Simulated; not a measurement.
# O2Se2La2Cu2, r2SCAN +U: a self-consistent calculation at fixed positions

Program: an electronic-structure code (development build), plane waves with its own PAW datasets. The cell is a known structure type with other elements put in, then strained and with its atoms displaced. It was generated, and needn't be a real material.

## Input

Lengths are in Å, energies in eV and positions fractional. Keys for the starting density, mixing and convergence are left out.

```yaml
crystal:
  lattice:
    - [3.947038, -0.002703, -0.001224]
    - [-0.002703, 3.955262, -0.002326]
    - [-0.002609, -0.004957, 8.455653]
  atoms:
    - { symbol: O, position: [0.27621, 0.761508, 0.995957] }
    - { symbol: O, position: [0.74996, 0.264823, 0.004092] }
    - { symbol: Se, position: [0.232587, 0.235892, 0.655033] }
    - { symbol: Se, position: [0.774454, 0.772256, 0.339379] }
    - { symbol: La, position: [0.211337, 0.236486, 0.158275] }
    - { symbol: La, position: [0.744688, 0.781556, 0.841774] }
    - { symbol: Cu, position: [0.200885, 0.759447, 0.494496] }
    - { symbol: Cu, position: [0.767401, 0.258272, 0.499812] }
kpoints:
  mp_grid: { grid: [5, 5, 2], shift: [0.0, 0.0, 0.5] }
magnetization:
  spin_polarized: true
scf:
  occupations: { method: cold, width: 0.0152 }
hamiltonian:
  pseudopotentials: { kind: paw }
  xc: r2scan
  hubbard:
    projectors: all-electron-ortho-atomic
    sites: [{ species: Cu, l: d, u_eff: 6.59 }]
basis:
  ecutwfc: 500
```

## Result

- Free energy: -37895.4525 eV per cell, -4736.9316 eV per atom (its zero depends on the PAW datasets)
- Energy extrapolated to zero smearing: -37895.4525 eV per cell
- Valence electrons: 104
- k-points at the start of the run: 25
- Spin: collinear, with every site's spin moment under 0.01 μB

Electrons near each atom are the smooth valence density's integral over a sphere (radii in Å: O 0.95, Se 1.40, La 1.40, Cu 1.40). The spheres may overlap, only waves up to 11 Å⁻¹ are summed, and the values aren't ionic charges.

| Atom | Electrons |
|---|---|
| O 1 | 5.75 |
| O 2 | 5.74 |
| Se 3 | 15.44 |
| Se 4 | 15.54 |
| La 5 | 8.30 |
| La 6 | 8.29 |
| Cu 7 | 19.11 |
| Cu 8 | 19.00 |

Long-wave Fourier components of the smooth valence density, as its integral over the cell times exp(-iG·r), in electrons:

| h k l | d, Å | Re | Im |
|---|---|---|---|
| 0 0 1 | 8.456 | -31.1 | -0.95 |
| 0 0 2 | 4.228 | 28.1 | 0.81 |
| 0 1 0 | 3.955 | 4.58 | -0.17 |
| 1 0 0 | 3.947 | 10.4 | 0.83 |
| 0 1 -1 | 3.584 | -12.7 | 0.43 |
| 0 1 1 | 3.581 | 10.8 | 0.32 |
| 1 0 -1 | 3.577 | -19.7 | 1.75 |
| 1 0 1 | 3.576 | 2.81 | -2.00 |
| 0 1 -2 | 2.890 | 26.2 | -1.62 |
| 0 1 2 | 2.887 | -29.0 | 0.28 |
| 1 0 -2 | 2.886 | 28.5 | 0.27 |
| 1 0 2 | 2.884 | -21.0 | -0.27 |
| 0 0 3 | 2.818 | -6.09 | -0.44 |
| 1 -1 0 | 2.796 | -8.25 | -2.86 |

This state isn't known to be the ground state.
